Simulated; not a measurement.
# PdOsCl6Cs2, r2SCAN +U: a self-consistent calculation at fixed positions

Program: an electronic-structure code (development build), plane waves with its own PAW datasets. The cell is a known structure type with other elements put in, at an estimated volume. It was generated, and needn't be a real material.

## Input

Lengths are in Å, energies in eV and positions fractional. Keys for the starting density, mixing and convergence are left out.

```yaml
crystal:
  lattice:
    - [0.0, 7.308333, 0.0]
    - [7.308333, 0.0, 0.0]
    - [3.654166, 3.654166, -5.346529]
  atoms:
    - { symbol: Pd, position: [0.0, 0.0, 0.0] }
    - { symbol: Os, position: [0.5, 0.5, 0.0] }
    - { symbol: Cl, position: [0.288, 0.288, 0.424] }
    - { symbol: Cl, position: [0.712, 0.712, 0.576] }
    - { symbol: Cs, position: [0.75, 0.25, 0.5] }
    - { symbol: Cs, position: [0.25, 0.75, 0.5] }
    - { symbol: Cl, position: [0.218, 0.218, 0.0] }
    - { symbol: Cl, position: [0.218, 0.782, 0.0] }
    - { symbol: Cl, position: [0.782, 0.782, 0.0] }
    - { symbol: Cl, position: [0.782, 0.218, 0.0] }
kpoints:
  mp_grid: { grid: [3, 3, 4], shift: [0.5, 0.5, 0.0] }
magnetization:
  spin_polarized: false
scf:
  occupations: { method: fermi_dirac, width: 0.0113 }
  lower_state_search: "off"
hamiltonian:
  pseudopotentials: { kind: paw }
  xc: r2scan
  hubbard:
    projectors: all-electron-ortho-atomic
    sites: [{ species: Pd, l: d, u_eff: 1.39 }]
basis:
  ecutwfc: 500
```

## Result

- Free energy: -36264.7831 eV per cell, -3626.4783 eV per atom (its zero depends on the PAW datasets)
- Energy extrapolated to zero smearing: -36264.7765 eV per cell
- Valence electrons: 94
- k-points at the start of the run: 14
- Spin: not polarised

Electrons near each atom are the smooth valence density's integral over a sphere (radii in Å: Pd 1.40, Os 1.40, Cl 1.28, Cs 1.40). The spheres may overlap, only waves up to 11 Å⁻¹ are summed, and the values aren't ionic charges.

| Atom | Electrons |
|---|---|
| Pd 1 | 17.60 |
| Os 2 | 14.48 |
| Cl 3 | 6.31 |
| Cl 4 | 6.31 |
| Cs 5 | 6.67 |
| Cs 6 | 6.67 |
| Cl 7 | 6.27 |
| Cl 8 | 6.27 |
| Cl 9 | 6.27 |
| Cl 10 | 6.27 |

Eigenvalues of the Hubbard occupation matrices (for one spin):

- Pd 1 4d: 0.60 0.96 0.99 0.99 0.99

Long-wave Fourier components of the smooth valence density, as its integral over the cell times exp(-iG·r), in electrons:

| h k l | d, Å | Re | Im |
|---|---|---|---|
| 0 1 0 | 6.034 | 4.28 | 0.00 |
| 0 1 1 | 6.034 | 4.28 | 0.00 |
| 1 0 0 | 6.034 | 4.28 | 0.00 |
| 1 0 1 | 6.034 | 4.28 | 0.00 |
| 0 0 1 | 5.346 | 29.0 | 0.00 |
| 1 1 1 | 5.168 | 28.3 | 0.00 |
| 1 -1 0 | 5.168 | 28.3 | 0.00 |
| 1 1 0 | 3.716 | 25.2 | 0.00 |
| 1 -1 1 | 3.716 | 25.2 | 0.00 |
| 1 -1 -1 | 3.716 | 25.2 | 0.00 |
| 1 1 2 | 3.716 | 25.2 | 0.00 |
| 0 2 1 | 3.654 | 24.7 | 0.00 |
| 2 0 1 | 3.654 | 24.7 | 0.00 |
| 0 1 -1 | 3.204 | 10.7 | 0.00 |

This state isn't known to be the ground state.
